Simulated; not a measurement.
# PtCdN6C6, a composed functional: a self-consistent calculation at fixed positions

Program: an electronic-structure code (development build), plane waves with its own PAW datasets. The cell is strained, with displaced atoms. It was generated, and needn't be a real material.

## Input

Lengths are in Å, energies in eV and positions fractional. Keys for the starting density, mixing and convergence are left out.

```yaml
crystal:
  lattice:
    - [0.02162236, 5.72128465, 5.76317034]
    - [5.45411403, 0.15812041, 5.62667229]
    - [5.48337135, 5.61404392, 0.12886309]
  atoms:
    - { symbol: Pt, position: [0.99854094, 0.99950869, 0.00153666] }
    - { symbol: Cd, position: [0.50080268, 0.49744398, 0.49551415] }
    - { symbol: "N", position: [0.71232963, 0.71675282, 0.28778992] }
    - { symbol: "N", position: [0.2875713, 0.28463468, 0.71662295] }
    - { symbol: "N", position: [0.29267201, 0.7178594, 0.70909388] }
    - { symbol: "N", position: [0.71635929, 0.28595066, 0.28732502] }
    - { symbol: "N", position: [0.7155962, 0.28500429, 0.71574682] }
    - { symbol: "N", position: [0.28806752, 0.71324287, 0.28327447] }
    - { symbol: C, position: [0.81515562, 0.81341623, 0.18602989] }
    - { symbol: C, position: [0.18614679, 0.18818126, 0.81428978] }
    - { symbol: C, position: [0.17858578, 0.8133404, 0.81446803] }
    - { symbol: C, position: [0.82182287, 0.1843569, 0.18049711] }
    - { symbol: C, position: [0.81490083, 0.19017724, 0.81420147] }
    - { symbol: C, position: [0.1908685, 0.81153809, 0.18096398] }
kpoints:
  mp_grid: { grid: [3, 3, 3], shift: [0.5, 0.0, 0.5] }
magnetization:
  spin_polarized: false
scf:
  occupations: { method: fermi_dirac }
  lower_state_search: "off"
hamiltonian:
  pseudopotentials: { kind: paw }
  xc: { exchange: r2scan, correlation: pbe }
basis:
  ecutwfc: 500
```

## Result

- Free energy: -24616.7965 eV per cell, -1758.3426 eV per atom (its zero depends on the PAW datasets)
- Energy extrapolated to zero smearing: -24616.7965 eV per cell
- Valence electrons: 92
- k-points at the start of the run: 14
- Spin: not polarised

Electrons near each atom are the smooth valence density's integral over a sphere (radii in Å: Pt 1.40, Cd 1.40, N 1.02, C 1.06). The spheres may overlap, only waves up to 11 Å⁻¹ are summed, and the values aren't ionic charges.

| Atom | Electrons |
|---|---|
| Pt 1 | 17.54 |
| Cd 2 | 18.50 |
| N 3 | 5.41 |
| N 4 | 5.44 |
| N 5 | 5.48 |
| N 6 | 5.40 |
| N 7 | 5.46 |
| N 8 | 5.44 |
| C 9 | 4.77 |
| C 10 | 4.78 |
| C 11 | 4.90 |
| C 12 | 4.79 |
| C 13 | 4.85 |
| C 14 | 4.81 |

Long-wave Fourier components of the smooth valence density, as its integral over the cell times exp(-iG·r), in electrons:

| h k l | d, Å | Re | Im |
|---|---|---|---|
| 1 1 1 | 6.532 | -0.11 | -0.53 |
| 1 0 0 | 6.498 | -0.25 | 0.26 |
| 0 0 1 | 6.339 | -0.09 | -0.56 |
| 0 1 0 | 6.294 | -0.23 | -0.21 |
| 1 1 0 | 5.626 | 51.2 | -0.09 |
| 1 0 1 | 5.584 | 51.1 | 0.25 |
| 0 1 1 | 5.458 | 50.9 | 0.50 |
| 2 1 1 | 4.060 | 20.2 | 0.73 |
| 1 1 2 | 3.921 | 20.0 | 0.59 |
| 1 0 -1 | 3.921 | 20.4 | -0.32 |
| 1 2 1 | 3.914 | 19.6 | 1.28 |
| 1 -1 0 | 3.885 | 19.9 | 0.12 |
| 0 1 -1 | 3.873 | 19.7 | -0.25 |
| 2 2 1 | 3.426 | -1.81 | -0.44 |

This state isn't known to be the ground state.
